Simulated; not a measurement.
# Mg6Tl2Pb2, r2SCAN: a self-consistent calculation at fixed positions

Program: an electronic-structure code (development build), plane waves with its own PAW datasets. The cell is a known structure type with other elements put in, at an estimated volume, with no exact symmetry. It was generated, and needn't be a real material.

## Input

Lengths are in Å, energies in eV and positions fractional. Keys for the starting density, mixing and convergence are left out.

```yaml
crystal:
  lattice:
    - [3.90423013, 0.00461853, 0.00840573]
    - [1.94468329, -6.26349419, 0.00388566]
    - [-0.02154977, -0.0005055, -10.01420633]
  atoms:
    - { symbol: Mg, position: [0.953082, 0.124496, 0.747117] }
    - { symbol: Mg, position: [0.084199, 0.880251, 0.266662] }
    - { symbol: Tl, position: [0.278028, 0.530381, 0.741239] }
    - { symbol: Tl, position: [0.771067, 0.451696, 0.254034] }
    - { symbol: Mg, position: [0.643518, 0.693497, 0.949025] }
    - { symbol: Mg, position: [0.3537, 0.274606, 0.480694] }
    - { symbol: Mg, position: [0.342795, 0.304734, 0.047828] }
    - { symbol: Mg, position: [0.652869, 0.760783, 0.564535] }
    - { symbol: Pb, position: [0.003619, 0.04315, 0.012029] }
    - { symbol: Pb, position: [0.998219, 0.051488, 0.504468] }
kpoints:
  mp_grid: { grid: [5, 3, 2], shift: [0.5, 0.0, 0.5] }
magnetization:
  spin_polarized: false
scf:
  occupations: { method: fermi_dirac }
  lower_state_search: "off"
hamiltonian:
  pseudopotentials: { kind: paw }
  xc: r2scan
basis:
  ecutwfc: 500
```

## Result

- Free energy: -58313.5902 eV per cell, -5831.3590 eV per atom (its zero depends on the PAW datasets)
- Energy extrapolated to zero smearing: -58313.5064 eV per cell
- Valence electrons: 114
- k-points at the start of the run: 15
- Spin: not polarised

Electrons near each atom are the smooth valence density's integral over a sphere (radii in Å: Mg 1.40, Tl 1.40, Pb 1.40). The spheres may overlap, only waves up to 11 Å⁻¹ are summed, and the values aren't ionic charges.

| Atom | Electrons |
|---|---|
| Mg 1 | 8.97 |
| Mg 2 | 8.85 |
| Tl 3 | 11.39 |
| Tl 4 | 11.33 |
| Mg 5 | 8.77 |
| Mg 6 | 9.27 |
| Mg 7 | 9.07 |
| Mg 8 | 8.89 |
| Pb 9 | 12.38 |
| Pb 10 | 12.65 |

Long-wave Fourier components of the smooth valence density, as its integral over the cell times exp(-iG·r), in electrons:

| h k l | d, Å | Re | Im |
|---|---|---|---|
| 0 0 1 | 10.014 | -2.27 | 2.22 |
| 0 1 0 | 6.266 | 7.32 | -8.39 |
| 0 1 1 | 5.312 | -7.39 | -0.11 |
| 0 1 -1 | 5.311 | -2.03 | 1.16 |
| 0 0 2 | 5.007 | 12.8 | -5.31 |
| 0 1 2 | 3.912 | 16.3 | -7.89 |
| 0 1 -2 | 3.911 | 21.5 | -5.49 |
| 1 0 0 | 3.730 | 14.0 | -2.01 |
| 1 1 0 | 3.725 | 15.8 | -6.59 |
| 1 0 -1 | 3.500 | -3.71 | 3.69 |
| 1 1 -1 | 3.496 | 6.36 | -1.02 |
| 1 0 1 | 3.491 | 2.30 | -3.36 |
| 1 1 1 | 3.487 | -2.31 | -3.63 |
| 0 0 3 | 3.338 | 3.62 | 3.14 |

This state isn't known to be the ground state.
